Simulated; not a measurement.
# Cd2P8, r2SCAN: a self-consistent calculation at fixed positions

Program: an electronic-structure code (development build), plane waves with its own PAW datasets. The cell is a crystal's, with a point defect. It was generated, and needn't be a real material.

## Input

Lengths are in Å, energies in eV and positions fractional. Keys for the starting density, mixing and convergence are left out.

```yaml
crystal:
  lattice:
    - [5.298541, 0.05272, -0.027601]
    - [0.05192, 5.18968, 0.035843]
    - [1.227564, 0.064788, 7.511906]
  atoms:
    - { symbol: Cd, position: [0.010485, 0.011967, 0.985801] }
    - { symbol: P, position: [0.970632, 0.514464, 0.516189] }
    - { symbol: P, position: [0.283123, 0.309368, 0.752034] }
    - { symbol: P, position: [0.723845, 0.842183, 0.723695] }
    - { symbol: P, position: [0.747486, 0.645281, 0.243106] }
    - { symbol: P, position: [0.250361, 0.141699, 0.250211] }
    - { symbol: P, position: [0.37765, 0.874234, 0.410878] }
    - { symbol: P, position: [0.573778, 0.396217, 0.072447] }
    - { symbol: P, position: [0.643417, 0.100208, 0.57486] }
    - { symbol: Cd, position: [0.407645, 0.654851, 0.862343] }
kpoints:
  mp_grid: { grid: [4, 4, 3], shift: [0.0, 0.5, 0.0] }
magnetization:
  spin_polarized: false
scf:
  occupations: { method: cold, width: 0.0124 }
  lower_state_search: "off"
hamiltonian:
  pseudopotentials: { kind: paw }
  xc: r2scan
basis:
  ecutwfc: 500
```

## Result

- Free energy: -22603.4100 eV per cell, -2260.3410 eV per atom (its zero depends on the PAW datasets)
- Energy extrapolated to zero smearing: -22603.4100 eV per cell
- Valence electrons: 80
- k-points at the start of the run: 24
- Spin: not polarised

Electrons near each atom are the smooth valence density's integral over a sphere (radii in Å: Cd 1.40, P 1.39). The spheres may overlap, only waves up to 11 Å⁻¹ are summed, and the values aren't ionic charges.

| Atom | Electrons |
|---|---|
| Cd 1 | 18.69 |
| P 2 | 4.03 |
| P 3 | 4.69 |
| P 4 | 5.51 |
| P 5 | 4.46 |
| P 6 | 4.69 |
| P 7 | 4.70 |
| P 8 | 4.67 |
| P 9 | 5.03 |
| Cd 10 | 19.51 |

Long-wave Fourier components of the smooth valence density, as the integral over the cell of the density times exp(-iG·r), in electrons:

| h k l | d, Å | Re | Im |
|---|---|---|---|
| 0 0 1 | 7.518 | 22.3 | 14.0 |
| 1 0 0 | 5.233 | -3.03 | -8.03 |
| 0 1 0 | 5.189 | 7.25 | 11.2 |
| 1 0 1 | 4.648 | 10.9 | -15.3 |
| 0 1 1 | 4.298 | -1.96 | 0.74 |
| 0 1 -1 | 4.242 | 15.3 | 9.23 |
| 1 0 -1 | 4.012 | 0.30 | 1.35 |
| 0 0 2 | 3.759 | 8.95 | 14.4 |
| 1 1 0 | 3.717 | 20.6 | -8.46 |
| 1 -1 0 | 3.653 | 17.6 | 12.2 |
| 1 1 1 | 3.505 | 25.3 | 4.48 |
| 1 -1 1 | 3.421 | 4.42 | 8.89 |
| 1 0 2 | 3.307 | 28.3 | -6.67 |
| 1 1 -1 | 3.183 | 27.9 | -14.7 |

This state isn't known to be the ground state.
